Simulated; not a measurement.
# Al2Ag2Te4, PBE: a self-consistent calculation at fixed positions

Program: an electronic-structure code (development build), plane waves with its own PAW datasets. The cell is strained, with displaced atoms. It was generated, and needn't be a real material.

## Input

Lengths are in Å, energies in eV and positions fractional. Keys for the starting density, mixing and convergence are left out.

```yaml
crystal:
  lattice:
    - [-0.020804, 6.205633, -0.024318]
    - [6.153753, -0.020804, -0.028033]
    - [3.09281, 3.115261, -5.767528]
  atoms:
    - { symbol: Al, position: [0.511179, 0.506998, 0.005253] }
    - { symbol: Al, position: [0.241602, 0.774852, 0.482361] }
    - { symbol: Ag, position: [0.997842, 0.994013, 0.996835] }
    - { symbol: Ag, position: [0.77514, 0.264023, 0.485381] }
    - { symbol: Te, position: [0.417514, 0.398898, 0.736201] }
    - { symbol: Te, position: [0.632839, 0.125877, 0.248682] }
    - { symbol: Te, position: [0.882768, 0.866099, 0.735317] }
    - { symbol: Te, position: [0.096705, 0.628291, 0.264298] }
kpoints:
  mp_grid: { grid: [4, 4, 3], shift: [0.5, 0.5, 0.5] }
magnetization:
  spin_polarized: false
scf:
  occupations: { method: fermi_dirac }
  lower_state_search: "off"
hamiltonian:
  pseudopotentials: { kind: paw }
  xc: pbe
basis:
  ecutwfc: 420
```

## Result

- Free energy: -44176.9754 eV per cell, -5522.1219 eV per atom (its zero depends on the PAW datasets)
- Energy extrapolated to zero smearing: -44176.9753 eV per cell
- Valence electrons: 108
- k-points at the start of the run: 24
- Spin: not polarised

Electrons near each atom are the smooth valence density's integral over a sphere (radii in Å: Al 1.40, Ag 1.40, Te 1.40). The spheres may overlap, only waves up to 11 Å⁻¹ are summed, and the values aren't ionic charges.

| Atom | Electrons |
|---|---|
| Al 1 | 2.13 |
| Al 2 | 2.18 |
| Ag 3 | 18.23 |
| Ag 4 | 18.43 |
| Te 5 | 14.24 |
| Te 6 | 14.30 |
| Te 7 | 14.38 |
| Te 8 | 14.40 |

Long-wave Fourier components of the smooth valence density, as the integral over the cell of the density times exp(-iG·r), in electrons:

| h k l | d, Å | Re | Im |
|---|---|---|---|
| 0 0 1 | 5.741 | -3.42 | -1.46 |
| 1 0 1 | 5.477 | 12.5 | -17.3 |
| 0 1 1 | 5.444 | 13.8 | 12.7 |
| 1 0 0 | 5.441 | 17.8 | 19.5 |
| 0 1 0 | 5.403 | 11.9 | -11.9 |
| 1 -1 0 | 4.384 | 0.19 | -4.16 |
| 1 1 1 | 4.355 | 0.82 | 6.26 |
| 1 1 2 | 3.490 | 28.1 | -41.5 |
| 1 -1 -1 | 3.486 | 27.4 | -44.3 |
| 1 -1 1 | 3.483 | 29.0 | 42.7 |
| 1 1 0 | 3.450 | 31.8 | 38.2 |
| 1 0 2 | 3.269 | 14.0 | 11.7 |
| 0 1 2 | 3.264 | 14.1 | -14.3 |
| 1 0 -1 | 3.246 | 8.77 | -9.23 |

This state isn't known to be the ground state.
